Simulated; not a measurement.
# Au4Si4Ce2, PBE: a self-consistent calculation at fixed positions

Program: an electronic-structure code (development build), plane waves with its own PAW datasets. The cell is strained, with displaced atoms. It was generated, and needn't be a real material.

## Input

Lengths are in Å, energies in eV and positions fractional. Keys for the starting density, mixing and convergence are left out.

```yaml
crystal:
  lattice:
    - [-2.011766, 6.764285, 5.103549]
    - [4.270953, 0.044943, 0.047417]
    - [2.101652, 2.338429, -5.171401]
  atoms:
    - { symbol: Au, position: [0.370364, 0.197009, 0.904751] }
    - { symbol: Au, position: [0.892119, 0.225299, 0.378984] }
    - { symbol: Au, position: [0.091149, 0.736091, 0.613611] }
    - { symbol: Au, position: [0.60839, 0.787407, 0.16592] }
    - { symbol: Si, position: [0.177181, 0.368713, 0.401148] }
    - { symbol: Si, position: [0.698357, 0.418828, 0.926481] }
    - { symbol: Si, position: [0.288579, 0.650794, 0.03972] }
    - { symbol: Si, position: [0.769108, 0.598781, 0.57647] }
    - { symbol: Ce, position: [0.951308, 0.963141, 0.053268] }
    - { symbol: Ce, position: [0.493534, 0.965403, 0.550234] }
kpoints:
  mp_grid: { grid: [2, 5, 3], shift: [0.0, 0.0, 0.0] }
magnetization:
  spin_polarized: false
scf:
  occupations: { method: fermi_dirac }
  lower_state_search: "off"
hamiltonian:
  pseudopotentials: { kind: paw }
  xc: pbe
basis:
  ecutwfc: 420
```

## Result

- Free energy: -68295.6298 eV per cell, -6829.5630 eV per atom (its zero depends on the PAW datasets)
- Energy extrapolated to zero smearing: -68295.3991 eV per cell
- Valence electrons: 116
- k-points at the start of the run: 16
- Spin: not polarised

Electrons near each atom are the smooth valence density's integral over a sphere (radii in Å: Au 1.40, Si 1.40, Ce 1.40). The spheres may overlap, only waves up to 11 Å⁻¹ are summed, and the values aren't ionic charges.

| Atom | Electrons |
|---|---|
| Au 1 | 18.04 |
| Au 2 | 18.08 |
| Au 3 | 17.94 |
| Au 4 | 18.01 |
| Si 5 | 3.42 |
| Si 6 | 3.51 |
| Si 7 | 3.63 |
| Si 8 | 3.57 |
| Ce 9 | 9.36 |
| Ce 10 | 9.27 |

Long-wave Fourier components of the smooth valence density, as the integral over the cell of the density times exp(-iG·r), in electrons:

| h k l | d, Å | Re | Im |
|---|---|---|---|
| 1 0 0 | 8.284 | 2.31 | 2.74 |
| 0 0 1 | 5.541 | -2.01 | -5.37 |
| 1 0 -1 | 5.177 | -45.9 | -1.88 |
| 1 0 1 | 4.190 | 2.19 | -3.68 |
| 2 0 0 | 4.142 | 17.1 | 4.37 |
| 0 1 0 | 3.978 | 16.2 | 3.86 |
| 1 -1 -1 | 3.917 | -7.07 | 1.17 |
| 0 1 1 | 3.820 | 4.67 | -6.79 |
| 1 -1 0 | 3.789 | -2.89 | 2.53 |
| 2 0 -1 | 3.748 | -6.01 | 9.35 |
| 1 1 0 | 3.413 | -7.04 | 0.44 |
| 2 -1 -1 | 3.315 | 1.52 | -0.69 |
| 1 1 1 | 3.146 | -32.5 | -0.90 |
| 2 -1 0 | 3.082 | -31.5 | 0.82 |

This state isn't known to be the ground state. Spin polarisation was switched off, and a magnetic state may lie much lower.
